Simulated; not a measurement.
# Ce3GaBr3, PBE: a self-consistent calculation at fixed positions

Program: an electronic-structure code (development build), plane waves with its own PAW datasets. The cell is a slab in vacuum. It was generated, and needn't be a real material.

## Input

Lengths are in Å, energies in eV and positions fractional. Keys for the starting density, mixing and convergence are left out.

```yaml
crystal:
  lattice:
    - [5.894681, 0.0, 0.0]
    - [0.38502, 5.887042, 0.0]
    - [0.0, 0.0, 14.198394]
  atoms:
    - { symbol: Ce, position: [0.022399, 0.466893, 0.31703] }
    - { symbol: Ce, position: [0.514984, 0.9715, 0.310478] }
    - { symbol: Ce, position: [0.496142, 0.490871, 0.11018] }
    - { symbol: Ga, position: [0.51659, 0.464859, 0.31568] }
    - { symbol: Br, position: [0.998197, 0.493439, 0.105991] }
    - { symbol: Br, position: [0.018605, 0.985501, 0.31308] }
    - { symbol: Br, position: [0.513092, 0.982764, 0.105367] }
kpoints:
  mp_grid: { grid: [3, 3, 1], shift: [0.0, 0.5, 0.0] }
magnetization:
  spin_polarized: false
scf:
  occupations: { method: fermi_dirac }
  lower_state_search: "off"
hamiltonian:
  pseudopotentials: { kind: paw }
  xc: pbe
basis:
  ecutwfc: 420
```

## Result

- Free energy: -31865.6795 eV per cell, -4552.2399 eV per atom (its zero depends on the PAW datasets)
- Energy extrapolated to zero smearing: -31865.1811 eV per cell
- Valence electrons: 70
- k-points at the start of the run: 5
- Spin: not polarised

Electrons near each atom are the smooth valence density's integral over a sphere (radii in Å: Ce 1.40, Ga 1.40, Br 1.40). The spheres may overlap, only waves up to 11 Å⁻¹ are summed, and the values aren't ionic charges.

| Atom | Electrons |
|---|---|
| Ce 1 | 9.36 |
| Ce 2 | 9.36 |
| Ce 3 | 9.37 |
| Ga 4 | 12.16 |
| Br 5 | 6.14 |
| Br 6 | 6.20 |
| Br 7 | 6.16 |

Long-wave Fourier components of the smooth valence density, as its integral over the cell times exp(-iG·r), in electrons:

| h k l | d, Å | Re | Im |
|---|---|---|---|
| 0 0 1 | 14.198 | 2.76 | -54.6 |
| 0 0 2 | 7.099 | -21.7 | 5.92 |
| 0 1 0 | 5.887 | -15.0 | -2.51 |
| 1 0 0 | 5.882 | -15.3 | 0.48 |
| 0 1 1 | 5.438 | -5.82 | 11.9 |
| 0 1 -1 | 5.438 | -1.42 | -10.0 |
| 1 0 1 | 5.434 | -3.76 | 11.6 |
| 1 0 -1 | 5.434 | -4.45 | -11.3 |
| 0 0 3 | 4.733 | 21.9 | -4.45 |
| 0 1 2 | 4.532 | 3.95 | 3.88 |
| 0 1 -2 | 4.532 | 0.70 | -1.06 |
| 1 0 2 | 4.529 | 3.44 | 2.97 |
| 1 0 -2 | 4.529 | 3.24 | -3.15 |
| 1 1 0 | 4.304 | -0.88 | 0.27 |

This state isn't known to be the ground state.
